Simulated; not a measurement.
# Ca4H8, r2SCAN: a self-consistent calculation at fixed positions

Program: an electronic-structure code (development build), plane waves with its own PAW datasets. The cell is a slab in vacuum. It was generated, and needn't be a real material.

## Input

Lengths are in Å, energies in eV and positions fractional. Keys for the starting density, mixing and convergence are left out.

```yaml
crystal:
  lattice:
    - [3.695718, 0.0, 0.0]
    - [-0.209691, 9.057259, 0.0]
    - [0.0, 0.0, 21.14664516]
  atoms:
    - { symbol: Ca, position: [0.268646, 0.146507, 0.51212407] }
    - { symbol: Ca, position: [0.757208, 0.881877, 0.40195501] }
    - { symbol: Ca, position: [0.257399, 0.762845, 0.55827608] }
    - { symbol: Ca, position: [0.750486, 0.49799, 0.44945648] }
    - { symbol: H, position: [0.265014, 0.024725, 0.41965147] }
    - { symbol: H, position: [0.760171, 0.200193, 0.57016914] }
    - { symbol: H, position: [0.267855, 0.995361, 0.59804499] }
    - { symbol: H, position: [0.751911, 0.617358, 0.5411474] }
    - { symbol: H, position: [0.264602, 0.399619, 0.52350979] }
    - { symbol: H, position: [0.757884, 0.929273, 0.51302821] }
    - { symbol: H, position: [0.257949, 0.715392, 0.4516409] }
    - { symbol: H, position: [0.76226, 0.241717, 0.43977647] }
kpoints:
  mp_grid: { grid: [5, 2, 1], shift: [0.0, 0.5, 0.0] }
magnetization:
  spin_polarized: false
scf:
  occupations: { method: fermi_dirac }
  lower_state_search: "off"
hamiltonian:
  pseudopotentials: { kind: paw }
  xc: r2scan
efield:
  axis: 3
  dipole_correction: true
  amplitude: -0.111
basis:
  ecutwfc: 500
```

## Result

- Free energy: -7415.5279 eV per cell, -617.9607 eV per atom (its zero depends on the PAW datasets)
- Energy extrapolated to zero smearing: -7415.4560 eV per cell
- Valence electrons: 48
- k-points at the start of the run: 5
- Spin: not polarised

Electrons near each atom are the smooth valence density's integral over a sphere (radii in Å: Ca 1.40, H 0.66). The spheres may overlap, only waves up to 11 Å⁻¹ are summed, and the values aren't ionic charges.

| Atom | Electrons |
|---|---|
| Ca 1 | 8.41 |
| Ca 2 | 8.34 |
| Ca 3 | 8.36 |
| Ca 4 | 8.33 |
| H 5 | 0.66 |
| H 6 | 0.59 |
| H 7 | 0.61 |
| H 8 | 0.66 |
| H 9 | 0.60 |
| H 10 | 0.62 |
| H 11 | 0.63 |
| H 12 | 0.61 |

Long-wave Fourier components of the smooth valence density, as the integral over the cell of the density times exp(-iG·r), in electrons:

| h k l | d, Å | Re | Im |
|---|---|---|---|
| 0 0 1 | 21.147 | -43.8 | -3.99 |
| 0 0 2 | 10.573 | 32.8 | 5.92 |
| 0 1 0 | 9.057 | 5.49 | 6.83 |
| 0 1 1 | 8.326 | -3.28 | -5.47 |
| 0 1 -1 | 8.326 | -5.28 | -5.08 |
| 0 0 3 | 7.049 | -18.9 | -4.99 |
| 0 1 2 | 6.879 | 0.29 | 0.90 |
| 0 1 -2 | 6.879 | 2.29 | 1.68 |
| 0 1 3 | 5.563 | 1.69 | 5.66 |
| 0 1 -3 | 5.563 | 2.22 | 1.43 |
| 0 0 4 | 5.287 | 6.06 | 1.79 |
| 0 1 4 | 4.566 | -1.51 | -12.3 |
| 0 1 -4 | 4.566 | -6.07 | -2.93 |
| 0 2 0 | 4.529 | -0.93 | 0.96 |

This state isn't known to be the ground state.
